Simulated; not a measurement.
# LiCoO2, PBE0: a self-consistent calculation at fixed positions

Program: an electronic-structure code (development build), plane waves with its own PAW datasets. The cell is strained, with displaced atoms. It was generated, and needn't be a real material.

## Input

Lengths are in Å, energies in eV and positions fractional. Keys for the starting density, mixing and convergence are left out.

```yaml
crystal:
  lattice:
    - [1.408999, 2.41371, 0.006481]
    - [-1.338112, 2.372783, 0.024557]
    - [-0.053706, -1.565681, 4.594831]
  atoms:
    - { symbol: Li, position: [0.068523, 0.010039, 0.994322] }
    - { symbol: Co, position: [0.468786, 0.483112, 0.461242], spin: 3.0 }
    - { symbol: O, position: [0.197858, 0.219205, 0.716108] }
    - { symbol: O, position: [0.836165, 0.791899, 0.290108] }
kpoints:
  mp_grid: { grid: [5, 5, 2], shift: [0, 0, 0] }
magnetization:
  spin_polarized: true
scf:
  occupations: { method: fermi_dirac }
hamiltonian:
  pseudopotentials: { kind: paw }
  xc: pbe0
basis:
  ecutwfc: 420
```

## Result

The hybrid ran on the mesh above. Its free energy and density were then corrected to a 7×8×4 mesh, by adding the change that a PBE run showed between the two meshes.

- Free energy: -6463.4994 eV per cell, -1615.8748 eV per atom (its zero depends on the PAW datasets)
- Valence electrons: 32
- k-points at the start of the run: 26
- Spin: collinear
- Total spin moment of the cell: about 0.0 μB

Electrons near each atom are the smooth valence density's integral over a sphere (radii in Å: Li 1.40, Co 1.39, O 0.95). The spheres may overlap, only waves up to 11 Å⁻¹ are summed, and the values aren't ionic charges. The spin moments are the program's own, from other spheres that don't overlap.

| Atom | Electrons | Spin moment, μB |
|---|---|---|
| Li 1 | 3.92 | 0.00 |
| Co 2 | 18.94 | 0.02 |
| O 3 | 5.78 | -0.01 |
| O 4 | 6.06 | 0.00 |

Long-wave Fourier components of the smooth valence density, as its integral over the cell times exp(-iG·r), in electrons:

| h k l | d, Å | Re | Im |
|---|---|---|---|
| 0 0 1 | 4.605 | -14.3 | -3.32 |
| 1 0 0 | 2.375 | -6.06 | -3.11 |
| 1 1 -1 | 2.352 | -12.5 | -1.11 |
| 0 1 0 | 2.325 | -7.40 | -1.27 |
| 0 0 2 | 2.302 | 4.52 | 5.37 |
| 1 0 -1 | 2.281 | 5.05 | -0.62 |
| 1 1 0 | 2.270 | 5.88 | 3.19 |
| 0 1 -1 | 2.214 | 4.94 | -1.48 |
| 1 0 1 | 1.973 | 14.6 | 2.83 |
| 0 1 1 | 1.960 | 15.6 | 2.89 |
| 1 1 -2 | 1.954 | 16.2 | -3.11 |
| 1 0 -2 | 1.822 | -7.12 | 1.81 |
| 1 1 1 | 1.821 | -2.12 | -5.83 |
| 0 1 -2 | 1.775 | -5.45 | 2.98 |

This state isn't known to be the ground state. A hybrid can settle in a wrong state on a partly filled d or f shell, so these values are doubtful.
